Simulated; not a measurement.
# S2Ag2Cu2Hg, PBE: a self-consistent calculation at fixed positions

Program: an electronic-structure code (development build), plane waves with its own PAW datasets. The cell is a crystal's, with a point defect. It was generated, and needn't be a real material.

## Input

Lengths are in Å, energies in eV and positions fractional. Keys for the starting density, mixing and convergence are left out.

```yaml
crystal:
  lattice:
    - [2.243643, 3.679268, 0.000988]
    - [2.243438, -3.679143, 0.002509]
    - [-0.006882, 0.001825, -8.818255]
  atoms:
    - { symbol: S, position: [0.806515, 0.204615, 0.752451] }
    - { symbol: S, position: [0.193894, 0.795889, 0.253103] }
    - { symbol: Ag, position: [0.002301, 0.00687, 0.000395] }
    - { symbol: Ag, position: [0.001871, 0.010707, 0.499091] }
    - { symbol: Cu, position: [0.474509, 0.542851, 0.749063] }
    - { symbol: Cu, position: [0.535797, 0.456636, 0.247392] }
    - { symbol: Hg, position: [0.348532, 0.689011, 0.479022] }
kpoints:
  mp_grid: { grid: [5, 5, 2], shift: [0.5, 0.5, 0.5] }
magnetization:
  spin_polarized: false
scf:
  occupations: { method: fermi_dirac }
  lower_state_search: "off"
hamiltonian:
  pseudopotentials: { kind: paw }
  xc: pbe
basis:
  ecutwfc: 420
```

## Result

- Free energy: -44045.8742 eV per cell, -6292.2677 eV per atom (its zero depends on the PAW datasets)
- Energy extrapolated to zero smearing: -44045.8518 eV per cell
- Valence electrons: 108
- k-points at the start of the run: 25
- Spin: not polarised

Electrons near each atom are the smooth valence density's integral over a sphere (radii in Å: S 1.32, Ag 1.40, Cu 1.40, Hg 1.40). The spheres may overlap, only waves up to 11 Å⁻¹ are summed, and the values aren't ionic charges.

| Atom | Electrons |
|---|---|
| S 1 | 5.23 |
| S 2 | 5.51 |
| Ag 3 | 17.88 |
| Ag 4 | 18.30 |
| Cu 5 | 18.31 |
| Cu 6 | 18.31 |
| Hg 7 | 19.10 |

Long-wave Fourier components of the smooth valence density, as its integral over the cell times exp(-iG·r), in electrons:

| h k l | d, Å | Re | Im |
|---|---|---|---|
| 0 0 1 | 8.818 | -18.4 | -2.55 |
| 0 0 2 | 4.409 | 4.90 | 3.72 |
| 1 0 0 | 3.831 | -8.21 | -11.4 |
| 0 1 0 | 3.831 | -5.12 | 12.0 |
| 1 -1 0 | 3.679 | 43.5 | 12.4 |
| 0 1 -1 | 3.516 | 5.44 | -13.3 |
| 1 0 -1 | 3.515 | 9.67 | 10.7 |
| 1 0 1 | 3.512 | 6.26 | 12.2 |
| 0 1 1 | 3.512 | 4.79 | -12.2 |
| 1 -1 1 | 3.396 | -8.49 | -10.6 |
| 1 -1 -1 | 3.395 | 23.3 | -13.2 |
| 0 0 3 | 2.939 | -11.6 | -5.00 |
| 0 1 -2 | 2.894 | 49.4 | 9.91 |
| 1 0 -2 | 2.893 | 41.5 | -9.67 |

This state isn't known to be the ground state.
